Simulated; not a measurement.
# Pb2F2Cl2, PBE: a self-consistent calculation at fixed positions

Program: an electronic-structure code (development build), plane waves with its own PAW datasets. The cell is strained, with displaced atoms. It was generated, and needn't be a real material.

## Input

Lengths are in Å, energies in eV and positions fractional. Keys for the starting density, mixing and convergence are left out.

```yaml
crystal:
  lattice:
    - [4.21626, -0.018343, -0.052098]
    - [-0.018343, 4.194367, 0.011245]
    - [-0.091687, 0.01979, 7.215919]
  atoms:
    - { symbol: Pb, position: [0.243698, 0.316486, 0.234107] }
    - { symbol: Pb, position: [0.79843, 0.833859, 0.793421] }
    - { symbol: F, position: [0.722955, 0.291488, 0.031404] }
    - { symbol: F, position: [0.237831, 0.702328, 0.990377] }
    - { symbol: Cl, position: [0.163092, 0.20202, 0.692308] }
    - { symbol: Cl, position: [0.753814, 0.793272, 0.366061] }
kpoints:
  mp_grid: { grid: [4, 4, 3], shift: [0.0, 0.0, 0.0] }
magnetization:
  spin_polarized: false
scf:
  occupations: { method: fermi_dirac }
  lower_state_search: "off"
hamiltonian:
  pseudopotentials: { kind: paw }
  xc: pbe
basis:
  ecutwfc: 420
```

## Result

- Free energy: -27592.5152 eV per cell, -4598.7525 eV per atom (its zero depends on the PAW datasets)
- Energy extrapolated to zero smearing: -27592.5152 eV per cell
- Valence electrons: 56
- k-points at the start of the run: 26
- Spin: not polarised

Electrons near each atom are the smooth valence density's integral over a sphere (radii in Å: Pb 1.40, F 0.96, Cl 1.28). The spheres may overlap, only waves up to 11 Å⁻¹ are summed, and the values aren't ionic charges.

| Atom | Electrons |
|---|---|
| Pb 1 | 11.71 |
| Pb 2 | 11.95 |
| F 3 | 6.65 |
| F 4 | 6.67 |
| Cl 5 | 6.35 |
| Cl 6 | 6.20 |

Long-wave Fourier components of the smooth valence density, as its integral over the cell times exp(-iG·r), in electrons:

| h k l | d, Å | Re | Im |
|---|---|---|---|
| 0 0 1 | 7.214 | 11.5 | -0.10 |
| 1 0 0 | 4.215 | 5.37 | 0.34 |
| 0 1 0 | 4.194 | 0.30 | -0.43 |
| 1 0 -1 | 3.680 | 7.76 | -4.86 |
| 0 1 1 | 3.634 | -13.4 | 8.26 |
| 0 1 -1 | 3.618 | 5.92 | -8.30 |
| 0 0 2 | 3.607 | -8.34 | 2.74 |
| 1 0 1 | 3.600 | -9.13 | 4.04 |
| 1 -1 0 | 2.986 | 10.4 | 5.55 |
| 1 1 0 | 2.960 | -6.90 | 7.87 |
| 1 -1 -1 | 2.780 | -11.4 | -2.66 |
| 1 0 -2 | 2.775 | 3.26 | 1.99 |
| 1 1 -1 | 2.752 | 10.4 | 1.88 |
| 0 1 2 | 2.742 | -15.4 | 5.99 |

This state isn't known to be the ground state.
